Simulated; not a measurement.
# O8Ti4Mg2, r2SCAN: a self-consistent calculation at fixed positions

Program: an electronic-structure code (development build), plane waves with its own PAW datasets. The cell is a slab in vacuum. It was generated, and needn't be a real material.

## Input

Lengths are in Å, energies in eV and positions fractional. Keys for the starting density, mixing and convergence are left out.

```yaml
crystal:
  lattice:
    - [8.489419, 0.0, 0.0]
    - [0.220855, -6.065654, 0.0]
    - [0.0, 0.0, 15.784351]
  atoms:
    - { symbol: O, position: [0.249493, 0.631011, 0.054663] }
    - { symbol: O, position: [0.751297, 0.12628, 0.049237] }
    - { symbol: O, position: [0.506104, 0.858792, 0.149882] }
    - { symbol: O, position: [0.516919, 0.363978, 0.144532] }
    - { symbol: O, position: [0.250031, 0.114573, 0.052897] }
    - { symbol: O, position: [0.762076, 0.6265, 0.046525] }
    - { symbol: O, position: [0.009845, 0.355783, 0.145487] }
    - { symbol: O, position: [0.00925, 0.873676, 0.146816] }
    - { symbol: Ti, position: [0.494053, 0.122242, 0.039176] }
    - { symbol: Ti, position: [0.50622, 0.613229, 0.046116] }
    - { symbol: Ti, position: [0.75329, 0.372584, 0.146427] }
    - { symbol: Ti, position: [0.25491, 0.873597, 0.147096] }
    - { symbol: Mg, position: [0.877091, 0.876785, 0.046193] }
    - { symbol: Mg, position: [0.129854, 0.356378, 0.043876] }
kpoints:
  mp_grid: { grid: [2, 3, 1], shift: [0.5, 0.0, 0.0] }
magnetization:
  spin_polarized: false
scf:
  occupations: { method: fermi_dirac }
  lower_state_search: "off"
hamiltonian:
  pseudopotentials: { kind: paw }
  xc: r2scan
basis:
  ecutwfc: 500
```

## Result

- Free energy: -18422.2573 eV per cell, -1315.8755 eV per atom (its zero depends on the PAW datasets)
- Energy extrapolated to zero smearing: -18422.0911 eV per cell
- Valence electrons: 116
- k-points at the start of the run: 3
- Spin: not polarised

Electrons near each atom are the smooth valence density's integral over a sphere (radii in Å: O 0.95, Ti 1.40, Mg 1.40). The spheres may overlap, only waves up to 11 Å⁻¹ are summed, and the values aren't ionic charges.

| Atom | Electrons |
|---|---|
| O 1 | 5.63 |
| O 2 | 5.67 |
| O 3 | 5.54 |
| O 4 | 5.60 |
| O 5 | 5.73 |
| O 6 | 5.65 |
| O 7 | 5.55 |
| O 8 | 5.55 |
| Ti 9 | 10.64 |
| Ti 10 | 10.67 |
| Ti 11 | 10.66 |
| Ti 12 | 10.74 |
| Mg 13 | 9.99 |
| Mg 14 | 9.95 |

Long-wave Fourier components of the smooth valence density, as its integral over the cell times exp(-iG·r), in electrons:

| h k l | d, Å | Re | Im |
|---|---|---|---|
| 0 0 1 | 15.784 | 92.5 | -56.9 |
| 1 0 0 | 8.484 | -8.45 | -0.09 |
| 0 0 2 | 7.892 | 40.9 | -78.7 |
| 1 0 1 | 7.473 | -8.27 | 1.79 |
| 1 0 -1 | 7.473 | -7.65 | -1.76 |
| 0 1 0 | 6.066 | 1.22 | -1.08 |
| 1 0 2 | 5.779 | -7.16 | 3.38 |
| 1 0 -2 | 5.779 | -6.16 | -2.84 |
| 0 1 1 | 5.662 | 0.93 | -1.68 |
| 0 1 -1 | 5.662 | 0.90 | -0.67 |
| 0 0 3 | 5.261 | -1.39 | -61.0 |
| 1 1 0 | 5.021 | 5.76 | -6.80 |
| 1 -1 0 | 4.851 | -3.52 | -5.63 |
| 0 1 2 | 4.809 | 0.20 | -1.72 |

This state isn't known to be the ground state.
